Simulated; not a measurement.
# Ba2YbReO6, PBE: a self-consistent calculation at fixed positions

Program: an electronic-structure code (development build), plane waves with its own PAW datasets. The cell matches entry 1534227 of the Crystallography Open Database, at 0.995 times its volume per atom.

## Input

Lengths are in Å, energies in eV and positions fractional. Keys for the starting density, mixing and convergence are left out.

```yaml
crystal:
  lattice:
    - [0.0, 4.157782, 4.157782]
    - [4.157782, 0.0, 4.157782]
    - [4.157782, 4.157782, 0.0]
  atoms:
    - { symbol: Ba, position: [0.25, 0.25, 0.25] }
    - { symbol: Ba, position: [0.75, 0.75, 0.75] }
    - { symbol: Yb, position: [0.5, 0.5, 0.5] }
    - { symbol: Re, position: [0.0, 0.0, 0.0] }
    - { symbol: O, position: [0.75, 0.25, 0.25] }
    - { symbol: O, position: [0.25, 0.75, 0.25] }
    - { symbol: O, position: [0.25, 0.75, 0.75] }
    - { symbol: O, position: [0.75, 0.25, 0.75] }
    - { symbol: O, position: [0.25, 0.25, 0.75] }
    - { symbol: O, position: [0.75, 0.75, 0.25] }
kpoints:
  mp_grid: { grid: [4, 4, 4], shift: [0.0, 0.0, 0.0] }
magnetization:
  spin_polarized: false
scf:
  occupations: { method: fermi_dirac }
  lower_state_search: "off"
hamiltonian:
  pseudopotentials: { kind: paw }
  xc: pbe
basis:
  ecutwfc: 420
```

## Result

- Free energy: -39975.9438 eV per cell, -3997.5944 eV per atom (its zero depends on the PAW datasets)
- Energy extrapolated to zero smearing: -39975.8353 eV per cell
- Valence electrons: 95
- k-points at the start of the run: 8
- Spin: not polarised

Electrons near each atom are the smooth valence density's integral over a sphere (radii in Å: Ba 1.40, Yb 1.40, Re 1.40, O 0.95). The spheres may overlap, only waves up to 11 Å⁻¹ are summed, and the values aren't ionic charges.

| Atom | Electrons |
|---|---|
| Ba 1 | 7.37 |
| Ba 2 | 7.37 |
| Yb 3 | 22.87 |
| Re 4 | 13.66 |
| O 5 | 5.68 |
| O 6 | 5.68 |
| O 7 | 5.68 |
| O 8 | 5.68 |
| O 9 | 5.68 |
| O 10 | 5.68 |

Long-wave Fourier components of the smooth valence density, as its integral over the cell times exp(-iG·r), in electrons:

| h k l | d, Å | Re | Im |
|---|---|---|---|
| 0 0 1 | 4.801 | -8.80 | 0.00 |
| 0 1 0 | 4.801 | -8.80 | 0.00 |
| 1 0 0 | 4.801 | -8.80 | 0.00 |
| 1 1 1 | 4.801 | -8.80 | 0.00 |
| 0 1 1 | 4.158 | 29.2 | 0.00 |
| 1 0 1 | 4.158 | 29.2 | 0.00 |
| 1 1 0 | 4.158 | 29.2 | 0.00 |
| 0 1 -1 | 2.940 | 21.8 | 0.00 |
| 1 0 -1 | 2.940 | 21.8 | 0.00 |
| 1 1 2 | 2.940 | 21.8 | 0.00 |
| 1 2 1 | 2.940 | 21.8 | 0.00 |
| 1 -1 0 | 2.940 | 21.8 | 0.00 |
| 2 1 1 | 2.940 | 21.8 | 0.00 |
| 0 1 2 | 2.507 | -8.02 | 0.00 |

This state isn't known to be the ground state.
